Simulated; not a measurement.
# BaTiO3, r2SCANh: a self-consistent calculation at fixed positions

Program: an electronic-structure code (development build), plane waves with its own PAW datasets. The cell matches entry 9015616 of the Crystallography Open Database, at 0.992 times its volume per atom.

## Input

Lengths are in Å, energies in eV and positions fractional. Keys for the starting density, mixing and convergence are left out.

```yaml
crystal:
  lattice:
    - [3.99299569, 0.0, 0.0]
    - [0.01094122, 3.99297574, 0.0]
    - [0.01094122, 0.0109113, 3.99296577]
  atoms:
    - { symbol: Ba, position: [0.0, 0.0, 0.0] }
    - { symbol: Ti, position: [0.4847, 0.4847, 0.4847] }
    - { symbol: O, position: [0.5088, 0.5088, 0.0183] }
    - { symbol: O, position: [0.0183, 0.5088, 0.5088] }
    - { symbol: O, position: [0.5088, 0.0183, 0.5088] }
kpoints:
  mp_grid: { grid: [2, 2, 2], shift: [0, 0, 0] }
magnetization:
  spin_polarized: false
scf:
  occupations: { method: gaussian, width: 0.0568 }
hamiltonian:
  pseudopotentials: { kind: paw }
  xc: r2scanh
basis:
  ecutwfc: 500
```

## Result

The hybrid ran on the mesh above. Its free energy and density were then corrected to a 5×5×5 mesh, by adding the change that an r2SCAN run showed between the two meshes.

- Free energy: -10182.8452 eV per cell, -2036.5690 eV per atom (its zero depends on the PAW datasets)
- Valence electrons: 40
- k-points at the start of the run: 4
- Spin: not polarised

Electrons near each atom are the smooth valence density's integral over a sphere (radii in Å: Ba 1.40, Ti 1.40, O 0.95). The spheres may overlap, only waves up to 11 Å⁻¹ are summed, and the values aren't ionic charges.

| Atom | Electrons |
|---|---|
| Ba 1 | 7.43 |
| Ti 2 | 11.92 |
| O 3 | 5.77 |
| O 4 | 5.77 |
| O 5 | 5.77 |

Long-wave Fourier components of the smooth valence density, as its integral over the cell times exp(-iG·r), in electrons:

| h k l | d, Å | Re | Im |
|---|---|---|---|
| 1 0 0 | 3.993 | -8.50 | -0.87 |
| 0 0 1 | 3.993 | -8.50 | -0.87 |
| 0 1 0 | 3.993 | -8.50 | -0.87 |
| 0 1 1 | 2.827 | 5.43 | 2.35 |
| 1 0 1 | 2.827 | 5.43 | 2.35 |
| 1 1 0 | 2.827 | 5.43 | 2.35 |
| 1 0 -1 | 2.820 | 5.43 | 0.00 |
| 1 -1 0 | 2.820 | 5.43 | 0.00 |
| 0 1 -1 | 2.820 | 5.43 | 0.00 |
| 1 1 1 | 2.312 | 7.10 | -4.13 |
| 1 1 -1 | 2.303 | 7.09 | -1.38 |
| 1 -1 1 | 2.303 | 7.09 | -1.38 |
| 1 -1 -1 | 2.303 | 7.09 | 1.38 |
| 2 0 0 | 1.996 | 14.6 | -0.50 |

This state isn't known to be the ground state.
